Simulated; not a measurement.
# KMgF3, r2SCAN: a self-consistent calculation at fixed positions

Program: an electronic-structure code (development build), plane waves with its own PAW datasets. The cell matches entry 9006966 of the Crystallography Open Database, at 1.045 times its volume per atom.

## Input

Lengths are in Å, energies in eV and positions fractional. Keys for the starting density, mixing and convergence are left out.

```yaml
crystal:
  lattice:
    - [4.048176, 0.0, 0.0]
    - [0.0, 4.048176, 0.0]
    - [0.0, 0.0, 4.048176]
  atoms:
    - { symbol: K, position: [0.5, 0.5, 0.5] }
    - { symbol: Mg, position: [0.0, 0.0, 0.0] }
    - { symbol: F, position: [0.5, 0.0, 0.0] }
    - { symbol: F, position: [0.0, 0.5, 0.0] }
    - { symbol: F, position: [0.0, 0.0, 0.5] }
kpoints:
  mp_grid: { grid: [5, 5, 5], shift: [0.0, 0.0, 0.0] }
magnetization:
  spin_polarized: false
scf:
  occupations: { method: fermi_dirac, width: 0.1043 }
  lower_state_search: "off"
hamiltonian:
  pseudopotentials: { kind: paw }
  xc: r2scan
basis:
  ecutwfc: 500
```

## Result

- Free energy: -5907.3021 eV per cell, -1181.4604 eV per atom (its zero depends on the PAW datasets)
- Energy extrapolated to zero smearing: -5907.3021 eV per cell
- Valence electrons: 40
- k-points at the start of the run: 10
- Spin: not polarised

Electrons near each atom are the smooth valence density's integral over a sphere (radii in Å: K 1.40, Mg 1.40, F 0.96). The spheres may overlap, only waves up to 11 Å⁻¹ are summed, and the values aren't ionic charges.

| Atom | Electrons |
|---|---|
| K 1 | 7.84 |
| Mg 2 | 9.66 |
| F 3 | 6.77 |
| F 4 | 6.77 |
| F 5 | 6.77 |

Long-wave Fourier components of the smooth valence density, as its integral over the cell times exp(-iG·r), in electrons:

| h k l | d, Å | Re | Im |
|---|---|---|---|
| 0 0 1 | 4.048 | 7.84 | 0.00 |
| 0 1 0 | 4.048 | 7.84 | 0.00 |
| 1 0 0 | 4.048 | 7.84 | 0.00 |
| 0 1 1 | 2.862 | 6.34 | 0.00 |
| 0 1 -1 | 2.862 | 6.34 | 0.00 |
| 1 0 1 | 2.862 | 6.34 | 0.00 |
| 1 0 -1 | 2.862 | 6.34 | 0.00 |
| 1 1 0 | 2.862 | 6.34 | 0.00 |
| 1 -1 0 | 2.862 | 6.34 | 0.00 |
| 1 1 1 | 2.337 | -11.5 | 0.00 |
| 1 1 -1 | 2.337 | -11.5 | 0.00 |
| 1 -1 1 | 2.337 | -11.5 | 0.00 |
| 1 -1 -1 | 2.337 | -11.5 | 0.00 |
| 0 0 2 | 2.024 | 21.1 | 0.00 |

This state isn't known to be the ground state.
